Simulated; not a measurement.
# O8Gd4Cu2, a composed functional: a self-consistent calculation at fixed positions

Program: an electronic-structure code (development build), plane waves with its own PAW datasets. The cell is a known structure type with other elements put in, at an estimated volume. It was generated, and needn't be a real material.

## Input

Lengths are in Å, energies in eV and positions fractional. Keys for the starting density, mixing and convergence are left out.

```yaml
crystal:
  lattice:
    - [5.14195281, 0.0, 0.0]
    - [2.5709764, -6.24282001, 0.0]
    - [0.0, 0.0, -5.20953316]
  atoms:
    - { symbol: O, position: [0.329, 0.342, 0.5] }
    - { symbol: O, position: [0.171, 0.658, 0.0] }
    - { symbol: O, position: [0.671, 0.658, 0.5] }
    - { symbol: O, position: [0.829, 0.342, 0.0] }
    - { symbol: Gd, position: [0.134, 0.732, 0.516] }
    - { symbol: Gd, position: [0.366, 0.268, 0.016] }
    - { symbol: Gd, position: [0.866, 0.268, 0.484] }
    - { symbol: Gd, position: [0.634, 0.732, 0.984] }
    - { symbol: Cu, position: [0.5, 0.0, 0.5] }
    - { symbol: Cu, position: [0.0, 0.0, 0.0] }
    - { symbol: O, position: [0.668, 0.164, 0.75] }
    - { symbol: O, position: [0.832, 0.836, 0.25] }
    - { symbol: O, position: [0.332, 0.836, 0.25] }
    - { symbol: O, position: [0.168, 0.164, 0.75] }
kpoints:
  mp_grid: { grid: [4, 3, 4], shift: [0.5, 0.0, 0.0] }
magnetization:
  spin_polarized: false
scf:
  occupations: { method: fermi_dirac }
  lower_state_search: "off"
hamiltonian:
  pseudopotentials: { kind: paw }
  xc: { exchange: { rpbe: 0.67, slater: 0.33 }, correlation: vwn5 }
basis:
  ecutwfc: 420
```

## Result

- Free energy: -55075.2229 eV per cell, -3933.9445 eV per atom (its zero depends on the PAW datasets)
- Energy extrapolated to zero smearing: -55073.8731 eV per cell
- Valence electrons: 158
- k-points at the start of the run: 18
- Spin: not polarised

Electrons near each atom are the smooth valence density's integral over a sphere (radii in Å: O 0.95, Gd 1.40, Cu 1.40). The spheres may overlap, only waves up to 11 Å⁻¹ are summed, and the values aren't ionic charges.

| Atom | Electrons |
|---|---|
| O 1 | 5.62 |
| O 2 | 5.62 |
| O 3 | 5.62 |
| O 4 | 5.62 |
| Gd 5 | 16.33 |
| Gd 6 | 16.33 |
| Gd 7 | 16.33 |
| Gd 8 | 16.33 |
| Cu 9 | 18.91 |
| Cu 10 | 18.91 |
| O 11 | 5.84 |
| O 12 | 5.84 |
| O 13 | 5.84 |
| O 14 | 5.84 |

Long-wave Fourier components of the smooth valence density, as its integral over the cell times exp(-iG·r), in electrons:

| h k l | d, Å | Re | Im |
|---|---|---|---|
| 0 1 0 | 6.243 | 27.4 | 0.00 |
| 0 1 1 | 4.000 | 12.5 | 0.00 |
| 0 1 -1 | 4.000 | -12.5 | 0.00 |
| 1 0 1 | 3.512 | 8.77 | 0.00 |
| 1 0 -1 | 3.512 | 8.77 | 0.00 |
| 1 1 1 | 3.512 | 8.77 | 0.00 |
| 1 1 -1 | 3.512 | 8.77 | 0.00 |
| 0 2 0 | 3.121 | -29.1 | 0.00 |
| 1 2 1 | 2.748 | 42.7 | 0.00 |
| 1 2 -1 | 2.748 | 42.7 | 0.00 |
| 1 -1 1 | 2.748 | 42.7 | 0.00 |
| 1 -1 -1 | 2.748 | 42.7 | 0.00 |
| 0 2 1 | 2.678 | 15.7 | 0.00 |
| 0 2 -1 | 2.678 | -15.7 | 0.00 |

This state isn't known to be the ground state.
